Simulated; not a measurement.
# MgF6Ca, a composed functional: a self-consistent calculation at fixed positions

Program: an electronic-structure code (development build), plane waves with its own PAW datasets. The cell is a known structure type with other elements put in, at an estimated volume. It was generated, and needn't be a real material.

## Input

Lengths are in Å, energies in eV and positions fractional. Keys for the starting density, mixing and convergence are left out.

```yaml
crystal:
  lattice:
    - [5.208834, 0.0, 0.0]
    - [-2.604417, 4.510989, 0.0]
    - [-2.604417, 1.503663, 4.897367]
  atoms:
    - { symbol: Mg, position: [0.0, 0.0, 0.0] }
    - { symbol: F, position: [0.245, 0.095, 0.79] }
    - { symbol: F, position: [0.905, 0.36, 0.79] }
    - { symbol: F, position: [0.64, 0.755, 0.79] }
    - { symbol: F, position: [0.755, 0.905, 0.21] }
    - { symbol: F, position: [0.095, 0.64, 0.21] }
    - { symbol: F, position: [0.36, 0.245, 0.21] }
    - { symbol: Ca, position: [0.5, 0.5, 0.5] }
kpoints:
  mp_grid: { grid: [3, 3, 2], shift: [0, 0, 0] }
magnetization:
  spin_polarized: false
scf:
  occupations: { method: fermi_dirac, width: 0.0261 }
hamiltonian:
  pseudopotentials: { kind: paw }
  xc:
    exchange: pbe
    correlation: pbe
    exx: { coeff: 0.347, omega: 0.316 }
basis:
  ecutwfc: 420
```

## Result

The hybrid ran on the mesh above. Its free energy and density were then corrected to a 4×4×4 mesh, by adding the change that a PBE run showed between the two meshes.

- Free energy: -8590.7515 eV per cell, -1073.8439 eV per atom (its zero depends on the PAW datasets)
- Valence electrons: 62
- k-points at the start of the run: 10
- Spin: not polarised

Electrons near each atom are the smooth valence density's integral over a sphere (radii in Å: Mg 1.40, F 0.96, Ca 1.40). The spheres may overlap, only waves up to 11 Å⁻¹ are summed, and the values aren't ionic charges.

| Atom | Electrons |
|---|---|
| Mg 1 | 10.84 |
| F 2 | 6.65 |
| F 3 | 6.65 |
| F 4 | 6.65 |
| F 5 | 6.65 |
| F 6 | 6.65 |
| F 7 | 6.65 |
| Ca 8 | 8.57 |

Long-wave Fourier components of the smooth valence density, as its integral over the cell times exp(-iG·r), in electrons:

| h k l | d, Å | Re | Im |
|---|---|---|---|
| 0 0 1 | 4.897 | 10.5 | 0.00 |
| 1 0 0 | 4.312 | 3.71 | 0.00 |
| 1 -1 -1 | 4.312 | 3.78 | 0.00 |
| 0 1 0 | 4.312 | 3.73 | 0.00 |
| 0 1 1 | 3.844 | 19.0 | 0.00 |
| 1 0 -1 | 3.844 | 19.0 | 0.00 |
| 1 -1 0 | 3.844 | 19.0 | 0.00 |
| 0 1 -1 | 2.848 | 9.47 | 0.00 |
| 1 0 1 | 2.848 | 9.57 | 0.00 |
| 1 -1 -2 | 2.848 | 9.59 | 0.00 |
| 1 1 0 | 2.604 | -2.50 | 0.00 |
| 1 -2 -1 | 2.604 | -2.60 | 0.00 |
| 2 -1 -1 | 2.604 | -2.55 | 0.00 |
| 1 0 -2 | 2.462 | 1.40 | 0.00 |

This state isn't known to be the ground state.
